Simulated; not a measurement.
# Pd2Ga4Tm2, PBE: a self-consistent calculation at fixed positions

Program: an electronic-structure code (development build), plane waves with its own PAW datasets. The cell is disordered. It was generated, and needn't be a real material.

## Input

Lengths are in Å, energies in eV and positions fractional. Keys for the starting density, mixing and convergence are left out.

```yaml
crystal:
  lattice:
    - [4.980703, -0.209358, -0.033472]
    - [-0.587049, 5.320135, -0.328537]
    - [-1.688602, -1.226792, 6.22275]
  atoms:
    - { symbol: Pd, position: [0.132013, 0.264767, 0.765193] }
    - { symbol: Pd, position: [0.945546, 0.4982, 0.108839] }
    - { symbol: Ga, position: [0.369172, 0.348723, 0.479172] }
    - { symbol: Ga, position: [0.473474, 0.526332, 0.172915] }
    - { symbol: Ga, position: [0.682508, 0.016614, 0.819679] }
    - { symbol: Ga, position: [0.852487, 0.071794, 0.364403] }
    - { symbol: Tm, position: [0.928484, 0.661833, 0.568905] }
    - { symbol: Tm, position: [0.294589, 0.972608, 0.076965] }
kpoints:
  mp_grid: { grid: [4, 4, 3], shift: [0.5, 0.0, 0.5] }
magnetization:
  spin_polarized: false
scf:
  occupations: { method: fermi_dirac }
  lower_state_search: "off"
hamiltonian:
  pseudopotentials: { kind: paw }
  xc: pbe
basis:
  ecutwfc: 420
```

## Result

- Free energy: -54903.1594 eV per cell, -6862.8949 eV per atom (its zero depends on the PAW datasets)
- Energy extrapolated to zero smearing: -54902.7890 eV per cell
- Valence electrons: 134
- k-points at the start of the run: 24
- Spin: not polarised

Electrons near each atom are the smooth valence density's integral over a sphere (radii in Å: Pd 1.40, Ga 1.40, Tm 1.40). The spheres may overlap, only waves up to 11 Å⁻¹ are summed, and the values aren't ionic charges.

| Atom | Electrons |
|---|---|
| Pd 1 | 17.45 |
| Pd 2 | 17.31 |
| Ga 3 | 12.11 |
| Ga 4 | 12.24 |
| Ga 5 | 11.90 |
| Ga 6 | 12.05 |
| Tm 7 | 20.99 |
| Tm 8 | 21.00 |

Long-wave Fourier components of the smooth valence density, as its integral over the cell times exp(-iG·r), in electrons:

| h k l | d, Å | Re | Im |
|---|---|---|---|
| 0 0 1 | 6.118 | 4.66 | -5.20 |
| 0 1 0 | 5.111 | -4.11 | -8.72 |
| 1 0 0 | 4.704 | 19.9 | -7.16 |
| 0 1 -1 | 4.564 | 6.27 | -8.90 |
| 1 0 -1 | 4.420 | -9.15 | -27.3 |
| 1 -1 0 | 3.912 | 3.26 | -7.22 |
| 0 1 1 | 3.492 | 18.5 | 5.99 |
| 1 -1 -1 | 3.365 | -12.1 | -4.27 |
| 1 1 -1 | 3.322 | 10.8 | -10.3 |
| 1 0 1 | 3.285 | -14.1 | -2.77 |
| 1 -1 1 | 3.231 | -30.9 | 3.01 |
| 1 1 0 | 3.137 | -23.6 | 3.26 |
| 0 0 2 | 3.059 | 6.64 | -23.6 |
| 1 0 -2 | 3.007 | 16.9 | 1.54 |

This state isn't known to be the ground state.
